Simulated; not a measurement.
# Na4Cl16Mn6, a composed functional: a self-consistent calculation at fixed positions

Program: an electronic-structure code (development build), plane waves with its own PAW datasets. The cell is a slab in vacuum. It was generated, and needn't be a real material.

## Input

Lengths are in Å, energies in eV and positions fractional. Keys for the starting density, mixing and convergence are left out.

```yaml
crystal:
  lattice:
    - [7.559805, 0.0, 0.0]
    - [-3.677298, -6.185557, 0.0]
    - [0.0, 0.0, 29.14289989]
  atoms:
    - { symbol: Na, position: [0.199584, 0.830104, 0.49704037] }
    - { symbol: Na, position: [0.463019, 0.478342, 0.70833376] }
    - { symbol: Na, position: [0.133956, 0.809985, 0.29166624] }
    - { symbol: Na, position: [0.455048, 0.48097, 0.51078459] }
    - { symbol: Cl, position: [0.338153, 0.670896, 0.43282596] }
    - { symbol: Cl, position: [0.630777, 0.302293, 0.66315267] }
    - { symbol: Cl, position: [0.818318, 0.642431, 0.44234516] }
    - { symbol: Cl, position: [0.191811, 0.35398, 0.65412829] }
    - { symbol: Cl, position: [0.325997, 0.226771, 0.43301035] }
    - { symbol: Cl, position: [0.688844, 0.834164, 0.66586785] }
    - { symbol: Cl, position: [0.963355, 0.980946, 0.35121494] }
    - { symbol: Cl, position: [0.290281, 0.651044, 0.56700064] }
    - { symbol: Cl, position: [0.013445, 0.528135, 0.36139813] }
    - { symbol: Cl, position: [0.29557, 0.139757, 0.56301331] }
    - { symbol: Cl, position: [0.521329, 0.990034, 0.34611616] }
    - { symbol: Cl, position: [0.825887, 0.674666, 0.56397927] }
    - { symbol: Mn, position: [0.180034, 0.361219, 0.38495253] }
    - { symbol: Mn, position: [0.460028, 0.015187, 0.60859787] }
    - { symbol: Mn, position: [0.689813, 0.891535, 0.39428817] }
    - { symbol: Mn, position: [0.990779, 0.493787, 0.61809] }
    - { symbol: Mn, position: [0.682894, 0.352434, 0.39759883] }
    - { symbol: Mn, position: [0.01159, 0.01799, 0.61808239] }
    - { symbol: Cl, position: [0.826158, 0.171333, 0.44329166] }
    - { symbol: Cl, position: [0.155995, 0.872771, 0.66089848] }
    - { symbol: Cl, position: [0.492086, 0.491386, 0.34306433] }
    - { symbol: Cl, position: [0.774382, 0.168758, 0.56134698] }
kpoints:
  mp_grid: { grid: [3, 3, 1], shift: [0.0, 0.5, 0.0] }
magnetization:
  spin_polarized: false
scf:
  occupations: { method: gaussian, width: 0.0308 }
  lower_state_search: "off"
hamiltonian:
  pseudopotentials: { kind: paw }
  xc:
    exchange: { pbe: { weight: 1.0, kappa: 1.227, mu: 0.2667 } }
    correlation: { pbe: { weight: 1.0, beta: 0.0594 } }
efield:
  axis: 3
  dipole_correction: true
basis:
  ecutwfc: 420
```

## Result

- Free energy: -47020.4841 eV per cell, -1808.4802 eV per atom (its zero depends on the PAW datasets)
- Energy extrapolated to zero smearing: -47020.4562 eV per cell
- Valence electrons: 238
- k-points at the start of the run: 5
- Spin: not polarised

Electrons near each atom are the smooth valence density's integral over a sphere (radii in Å: Na 1.40, Cl 1.28, Mn 1.40). The spheres may overlap, only waves up to 11 Å⁻¹ are summed, and the values aren't ionic charges.

| Atom | Electrons |
|---|---|
| Na 1 | 8.23 |
| Na 2 | 8.37 |
| Na 3 | 8.14 |
| Na 4 | 8.25 |
| Cl 5 | 6.29 |
| Cl 6 | 6.24 |
| Cl 7 | 6.28 |
| Cl 8 | 6.30 |
| Cl 9 | 6.30 |
| Cl 10 | 6.21 |
| Cl 11 | 6.30 |
| Cl 12 | 6.27 |
| Cl 13 | 6.33 |
| Cl 14 | 6.32 |
| Cl 15 | 6.27 |
| Cl 16 | 6.20 |
| Mn 17 | 14.46 |
| Mn 18 | 14.20 |
| Mn 19 | 14.49 |
| Mn 20 | 13.96 |
| Mn 21 | 14.26 |
| Mn 22 | 14.26 |
| Cl 23 | 6.26 |
| Cl 24 | 6.27 |
| Cl 25 | 6.22 |
| Cl 26 | 6.18 |

Long-wave Fourier components of the smooth valence density, as its integral over the cell times exp(-iG·r), in electrons:

| h k l | d, Å | Re | Im |
|---|---|---|---|
| 0 0 1 | 29.143 | -174 | 3.44 |
| 0 0 2 | 14.571 | 35.6 | -0.58 |
| 0 0 3 | 9.714 | 69.8 | -6.77 |
| 0 0 4 | 7.286 | -89.4 | 10.5 |
| 1 0 0 | 6.498 | 0.11 | -7.55 |
| 1 -1 0 | 6.403 | -0.29 | -2.14 |
| 1 0 1 | 6.342 | 6.33 | 3.53 |
| 1 0 -1 | 6.342 | -6.51 | 3.75 |
| 1 -1 1 | 6.254 | 10.5 | 2.08 |
| 1 -1 -1 | 6.254 | -3.87 | -2.20 |
| 0 1 0 | 6.186 | -2.77 | -3.50 |
| 0 1 1 | 6.051 | 5.20 | 8.79 |
| 0 1 -1 | 6.051 | -2.24 | 0.82 |
| 1 0 2 | 5.935 | -17.4 | -9.77 |

This state isn't known to be the ground state.
